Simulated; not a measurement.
# Lu2Br6, a composed functional: a self-consistent calculation at fixed positions

Program: an electronic-structure code (development build), plane waves with its own PAW datasets. The cell is a known structure type with other elements put in, then strained and with its atoms displaced. It was generated, and needn't be a real material.

## Input

Lengths are in Å, energies in eV and positions fractional. Keys for the starting density, mixing and convergence are left out.

```yaml
crystal:
  lattice:
    - [7.038204, 0.037403, -0.022418]
    - [-3.48671, 5.870793, 0.11597]
    - [-0.042439, -3.813847, 6.063772]
  atoms:
    - { symbol: Lu, position: [0.342874, 0.674749, 0.994507] }
    - { symbol: Lu, position: [0.654712, 0.305844, 0.973275] }
    - { symbol: Br, position: [0.745169, 0.159602, 0.259867] }
    - { symbol: Br, position: [0.08416, 0.828439, 0.244011] }
    - { symbol: Br, position: [0.417565, 0.50202, 0.225851] }
    - { symbol: Br, position: [0.270431, 0.826375, 0.733772] }
    - { symbol: Br, position: [0.947896, 0.20688, 0.772671] }
    - { symbol: Br, position: [0.608515, 0.51987, 0.771013] }
kpoints:
  mp_grid: { grid: [3, 4, 3], shift: [0.0, 0.0, 0.0] }
magnetization:
  spin_polarized: false
scf:
  occupations: { method: gaussian, width: 0.0401 }
  lower_state_search: "off"
hamiltonian:
  pseudopotentials: { kind: paw }
  xc: { exchange: rpw86, correlation: pbe }
basis:
  ecutwfc: 420
```

## Result

- Free energy: -46526.1423 eV per cell, -5815.7678 eV per atom (its zero depends on the PAW datasets)
- Energy extrapolated to zero smearing: -46526.1423 eV per cell
- Valence electrons: 92
- k-points at the start of the run: 19
- Spin: not polarised

Electrons near each atom are the smooth valence density's integral over a sphere (radii in Å: Lu 1.40, Br 1.40). The spheres may overlap, only waves up to 11 Å⁻¹ are summed, and the values aren't ionic charges.

| Atom | Electrons |
|---|---|
| Lu 1 | 22.92 |
| Lu 2 | 22.85 |
| Br 3 | 6.11 |
| Br 4 | 6.08 |
| Br 5 | 6.16 |
| Br 6 | 6.17 |
| Br 7 | 6.17 |
| Br 8 | 6.17 |

Long-wave Fourier components of the smooth valence density, as its integral over the cell times exp(-iG·r), in electrons:

| h k l | d, Å | Re | Im |
|---|---|---|---|
| 0 0 1 | 6.130 | 45.8 | 4.29 |
| 1 0 0 | 5.786 | -24.3 | -0.42 |
| 1 -1 0 | 5.756 | -24.4 | 2.04 |
| 0 1 -1 | 5.548 | -21.6 | 1.72 |
| 0 1 0 | 5.041 | -18.2 | -0.49 |
| 1 0 -1 | 5.037 | -21.5 | 2.01 |
| 1 -1 1 | 4.977 | -18.8 | -0.89 |
| 1 -1 -1 | 3.696 | -20.4 | 4.39 |
| 1 0 1 | 3.688 | -23.0 | -2.02 |
| 0 1 -2 | 3.562 | -20.7 | 2.12 |
| 2 -1 0 | 3.519 | 28.1 | -0.74 |
| 1 1 -1 | 3.444 | 24.1 | 0.18 |
| 1 -2 1 | 3.412 | 25.9 | -0.53 |
| 0 1 1 | 3.171 | -12.7 | -3.22 |

This state isn't known to be the ground state.
